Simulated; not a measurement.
# Zn10Tb2, r2SCAN: a self-consistent calculation at fixed positions

Program: an electronic-structure code (development build), plane waves with its own PAW datasets. The cell is a known structure type with other elements put in, at an estimated volume. It was generated, and needn't be a real material.

## Input

Lengths are in Å, energies in eV and positions fractional. Keys for the starting density, mixing and convergence are left out.

```yaml
crystal:
  lattice:
    - [5.36627106, 9.29464732, 0.0]
    - [-2.68313553, 4.64732366, 0.0]
    - [0.0, 0.0, 4.17828065]
  symmetry: { detect: false, time_reversal: true }
  atoms:
    - { symbol: Zn, position: [0.16665, 0.3334, 0.0] }
    - { symbol: Zn, position: [0.66665, 0.3334, 0.0] }
    - { symbol: Zn, position: [0.3333, 0.6667, 0.0] }
    - { symbol: Zn, position: [0.8333, 0.6667, 0.0] }
    - { symbol: Tb, position: [0.0, 0.0, 0.0], spin: 6.0 }
    - { symbol: Tb, position: [0.5, 0.0, 0.0], spin: 6.0 }
    - { symbol: Zn, position: [0.25, 0.5, 0.5] }
    - { symbol: Zn, position: [0.75, 0.5, 0.5] }
    - { symbol: Zn, position: [0.25, 0.0, 0.5] }
    - { symbol: Zn, position: [0.75, 0.0, 0.5] }
    - { symbol: Zn, position: [0.0, 0.5, 0.5] }
    - { symbol: Zn, position: [0.5, 0.5, 0.5] }
kpoints:
  mp_grid: { grid: [2, 4, 4], shift: [0.0, 0.0, 0.5] }
magnetization:
  spin_polarized: true
scf:
  occupations: { method: cold, width: 0.0375 }
  lower_state_search: standard
hamiltonian:
  pseudopotentials: { kind: paw }
  xc: r2scan
basis:
  ecutwfc: 500
```

## Result

- Free energy: -53174.2221 eV per cell, -4431.1852 eV per atom (its zero depends on the PAW datasets)
- Energy extrapolated to zero smearing: -53174.2213 eV per cell
- Valence electrons: 158
- k-points at the start of the run: 16
- Spin: collinear
- Total spin moment of the cell: about -0.3 μB

Electrons near each atom are the smooth valence density's integral over a sphere (radii in Å: Zn 1.40, Tb 1.40). The spheres may overlap, only waves up to 11 Å⁻¹ are summed, and the values aren't ionic charges. The spin moments are the program's own, from other spheres that don't overlap.

| Atom | Electrons | Spin moment, μB |
|---|---|---|
| Zn 1 | 11.47 | -0.01 |
| Zn 2 | 11.47 | -0.01 |
| Zn 3 | 11.47 | -0.01 |
| Zn 4 | 11.47 | -0.01 |
| Tb 5 | 16.56 | 6.04 |
| Tb 6 | 16.56 | -6.08 |
| Zn 7 | 11.44 | -0.01 |
| Zn 8 | 11.44 | -0.01 |
| Zn 9 | 11.44 | -0.01 |
| Zn 10 | 11.44 | -0.01 |
| Zn 11 | 11.44 | -0.02 |
| Zn 12 | 11.44 | 0.01 |

Long-wave Fourier components of the smooth valence density, as the integral over the cell of the density times exp(-iG·r), in electrons:

| h k l | d, Å | Re | Im |
|---|---|---|---|
| 0 1 0 | 4.647 | -11.0 | 0.01 |
| 2 0 0 | 4.647 | -11.0 | -0.01 |
| 2 1 0 | 4.647 | -10.9 | 0.00 |
| 0 0 1 | 4.178 | 8.55 | 0.00 |
| 0 1 1 | 3.107 | 23.5 | 0.01 |
| 0 1 -1 | 3.107 | 23.5 | 0.01 |
| 2 0 1 | 3.107 | 23.5 | -0.01 |
| 2 0 -1 | 3.107 | 23.5 | -0.01 |
| 2 1 1 | 3.107 | 23.5 | 0.00 |
| 2 1 -1 | 3.107 | 23.5 | 0.00 |
| 2 -1 0 | 2.683 | 36.5 | 0.02 |
| 2 2 0 | 2.683 | 36.5 | -0.01 |
| 4 1 0 | 2.683 | 36.6 | 0.01 |
| 0 2 0 | 2.324 | 46.8 | 0.01 |

This state isn't known to be the ground state. An open f shell has many self-consistent states, and a run often ends in a higher one.
